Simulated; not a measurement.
# I6HfAs2, PBE with spin-orbit coupling: a self-consistent calculation at fixed positions

Program: an electronic-structure code (development build), plane waves with its own PAW datasets. The cell is a known structure type with other elements put in, at an estimated volume. It was generated, and needn't be a real material.

## Input

Lengths are in Å, energies in eV and positions fractional. Keys for the starting density, mixing and convergence are left out.

```yaml
crystal:
  lattice:
    - [0.0, 5.521915, 5.521915]
    - [5.521915, 0.0, 5.521915]
    - [5.521915, 5.521915, 0.0]
  atoms:
    - { symbol: I, position: [0.7563, 0.2437, 0.2437] }
    - { symbol: I, position: [0.2437, 0.7563, 0.2437] }
    - { symbol: I, position: [0.2437, 0.7563, 0.7563] }
    - { symbol: I, position: [0.7563, 0.2437, 0.7563] }
    - { symbol: I, position: [0.2437, 0.2437, 0.7563] }
    - { symbol: I, position: [0.7563, 0.7563, 0.2437] }
    - { symbol: Hf, position: [0.0, 0.0, 0.0] }
    - { symbol: As, position: [0.25, 0.25, 0.25] }
    - { symbol: As, position: [0.75, 0.75, 0.75] }
kpoints:
  mp_grid: { grid: [3, 3, 3], shift: [0.0, 0.0, 0.0] }
magnetization:
  noncollinear: true
  spin_orbit: true
scf:
  occupations: { method: fermi_dirac }
hamiltonian:
  pseudopotentials: { kind: paw_fr }
  xc: pbe
basis:
  ecutwfc: 420
```

## Result

- Free energy: -70546.4073 eV per cell, -7838.4897 eV per atom (its zero depends on the PAW datasets)
- Energy extrapolated to zero smearing: -70546.2322 eV per cell
- Valence electrons: 158
- k-points at the start of the run: 4
- Spin: spinor wavefunctions, with every site's spin moment under 0.01 μB

Electrons near each atom are the smooth valence density's integral over a sphere (radii in Å: I 1.40, Hf 1.40, As 1.40). The spheres may overlap, only waves up to 11 Å⁻¹ are summed, and the values aren't ionic charges.

| Atom | Electrons |
|---|---|
| I 1 | 15.10 |
| I 2 | 15.10 |
| I 3 | 15.10 |
| I 4 | 15.10 |
| I 5 | 15.10 |
| I 6 | 15.10 |
| Hf 7 | 24.15 |
| As 8 | 13.34 |
| As 9 | 13.34 |

Long-wave Fourier components of the smooth valence density, as its integral over the cell times exp(-iG·r), in electrons:

| h k l | d, Å | Re | Im |
|---|---|---|---|
| 0 0 1 | 6.376 | 26.8 | 0.00 |
| 0 1 0 | 6.376 | 26.8 | 0.00 |
| 1 0 0 | 6.376 | 26.8 | 0.00 |
| 1 1 1 | 6.376 | 26.8 | 0.00 |
| 0 1 1 | 5.522 | 25.2 | 0.00 |
| 1 0 1 | 5.522 | 25.2 | 0.00 |
| 1 1 0 | 5.522 | 25.2 | 0.00 |
| 0 1 -1 | 3.905 | 18.5 | 0.00 |
| 1 0 -1 | 3.905 | 18.5 | 0.00 |
| 1 1 2 | 3.905 | 18.5 | 0.00 |
| 1 -1 0 | 3.905 | 18.5 | 0.00 |
| 1 2 1 | 3.905 | 18.5 | 0.00 |
| 2 1 1 | 3.905 | 18.5 | 0.00 |
| 0 1 2 | 3.330 | 17.6 | 0.00 |

A later search on this cell and these settings reached a state 60 meV per atom lower, so the state above isn't the ground state.
